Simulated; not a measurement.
# BaCaMoO6, a composed functional: a self-consistent calculation at fixed positions

Program: an electronic-structure code (development build), plane waves with its own PAW datasets. The cell is a crystal's, with a point defect. It was generated, and needn't be a real material.

## Input

Lengths are in Å, energies in eV and positions fractional. Keys for the starting density, mixing and convergence are left out.

```yaml
crystal:
  lattice:
    - [0.029486, 4.251828, 4.21181]
    - [4.169581, 0.056668, 4.184629]
    - [4.217723, 4.272789, 0.008526]
  atoms:
    - { symbol: Ba, position: [0.247723, 0.238127, 0.258377] }
    - { symbol: Ca, position: [0.023679, 0.010625, 0.973426] }
    - { symbol: Mo, position: [0.478304, 0.523467, 0.483773] }
    - { symbol: O, position: [0.735487, 0.288961, 0.271808] }
    - { symbol: O, position: [0.310008, 0.681529, 0.252231] }
    - { symbol: O, position: [0.267245, 0.753212, 0.717741] }
    - { symbol: O, position: [0.723877, 0.299904, 0.707595] }
    - { symbol: O, position: [0.298637, 0.241035, 0.737715] }
    - { symbol: O, position: [0.747205, 0.735067, 0.252771] }
kpoints:
  mp_grid: { grid: [4, 4, 4], shift: [0.0, 0.5, 0.0] }
magnetization:
  spin_polarized: false
scf:
  occupations: { method: fermi_dirac, width: 0.0419 }
  lower_state_search: "off"
hamiltonian:
  pseudopotentials: { kind: paw }
  xc: { exchange: r2scan, correlation: pbe }
basis:
  ecutwfc: 500
```

## Result

- Free energy: -16167.1208 eV per cell, -1796.3468 eV per atom (its zero depends on the PAW datasets)
- Energy extrapolated to zero smearing: -16167.0906 eV per cell
- Valence electrons: 70
- k-points at the start of the run: 32
- Spin: not polarised

Electrons near each atom are the smooth valence density's integral over a sphere (radii in Å: Ba 1.40, Ca 1.40, Mo 1.40, O 0.95). The spheres may overlap, only waves up to 11 Å⁻¹ are summed, and the values aren't ionic charges.

| Atom | Electrons |
|---|---|
| Ba 1 | 7.33 |
| Ca 2 | 8.73 |
| Mo 3 | 13.88 |
| O 4 | 5.66 |
| O 5 | 5.82 |
| O 6 | 5.68 |
| O 7 | 5.57 |
| O 8 | 5.66 |
| O 9 | 5.58 |

Long-wave Fourier components of the smooth valence density, as its integral over the cell times exp(-iG·r), in electrons:

| h k l | d, Å | Re | Im |
|---|---|---|---|
| 1 1 1 | 4.888 | -6.93 | 5.15 |
| 0 0 1 | 4.875 | -7.15 | -6.19 |
| 1 0 0 | 4.843 | -8.51 | -8.17 |
| 0 1 0 | 4.801 | -7.65 | -5.14 |
| 1 0 1 | 4.233 | 22.4 | 1.50 |
| 1 1 0 | 4.194 | 21.6 | -3.37 |
| 0 1 1 | 4.178 | 21.6 | 4.16 |
| 1 1 2 | 3.002 | 8.23 | 0.82 |
| 2 1 1 | 2.992 | 8.05 | 1.55 |
| 1 0 -1 | 2.967 | 7.32 | -1.41 |
| 0 1 -1 | 2.967 | 8.05 | -4.09 |
| 1 2 1 | 2.953 | 7.41 | 2.22 |
| 1 -1 0 | 2.947 | 8.79 | -0.38 |
| 2 1 2 | 2.566 | -1.44 | -3.80 |

This state isn't known to be the ground state.
